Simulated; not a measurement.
# Si2Cu2Er2, PBE: a self-consistent calculation at fixed positions

Program: an electronic-structure code (development build), plane waves with its own PAW datasets. The cell is strained, with displaced atoms. It was generated, and needn't be a real material.

## Input

Lengths are in Å, energies in eV and positions fractional. Keys for the starting density, mixing and convergence are left out.

```yaml
crystal:
  lattice:
    - [4.282968, 0.004549, 0.028606]
    - [-2.137545, 3.736126, -0.082446]
    - [0.050568, -0.139095, 7.358111]
  atoms:
    - { symbol: Si, position: [0.323805, 0.659655, 0.751353] }
    - { symbol: Si, position: [0.708246, 0.391482, 0.243494] }
    - { symbol: Cu, position: [0.340495, 0.693184, 0.229367] }
    - { symbol: Cu, position: [0.647773, 0.313668, 0.758754] }
    - { symbol: Er, position: [0.012512, 0.993051, 0.012743] }
    - { symbol: Er, position: [0.001956, 0.008253, 0.501653] }
kpoints:
  mp_grid: { grid: [5, 5, 3], shift: [0.5, 0.0, 0.0] }
magnetization:
  spin_polarized: false
scf:
  occupations: { method: fermi_dirac }
  lower_state_search: "off"
hamiltonian:
  pseudopotentials: { kind: paw }
  xc: pbe
basis:
  ecutwfc: 420
```

## Result

- Free energy: -38697.1236 eV per cell, -6449.5206 eV per atom (its zero depends on the PAW datasets)
- Energy extrapolated to zero smearing: -38696.5450 eV per cell
- Valence electrons: 90
- k-points at the start of the run: 38
- Spin: not polarised

Electrons near each atom are the smooth valence density's integral over a sphere (radii in Å: Si 1.40, Cu 1.40, Er 1.40). The spheres may overlap, only waves up to 11 Å⁻¹ are summed, and the values aren't ionic charges.

| Atom | Electrons |
|---|---|
| Si 1 | 3.32 |
| Si 2 | 3.39 |
| Cu 3 | 18.63 |
| Cu 4 | 18.58 |
| Er 5 | 20.00 |
| Er 6 | 19.96 |

Long-wave Fourier components of the smooth valence density, as its integral over the cell times exp(-iG·r), in electrons:

| h k l | d, Å | Re | Im |
|---|---|---|---|
| 0 0 1 | 7.354 | 3.44 | -1.28 |
| 0 1 0 | 3.736 | 18.7 | 0.53 |
| 1 0 0 | 3.720 | 13.5 | -2.02 |
| 1 -1 0 | 3.712 | 13.5 | -2.50 |
| 0 0 2 | 3.677 | -1.99 | -5.40 |
| 0 1 -1 | 3.382 | -27.3 | 3.91 |
| 1 -1 1 | 3.355 | 20.7 | -1.52 |
| 1 0 -1 | 3.328 | 20.6 | 0.38 |
| 1 0 1 | 3.310 | -23.9 | -4.29 |
| 0 1 1 | 3.282 | 25.0 | 1.14 |
| 1 -1 -1 | 3.274 | -24.2 | -1.87 |
| 0 1 -2 | 2.671 | 32.8 | 1.58 |
| 1 -1 2 | 2.653 | 45.6 | -0.87 |
| 1 0 -2 | 2.624 | 46.1 | 0.41 |

This state isn't known to be the ground state.
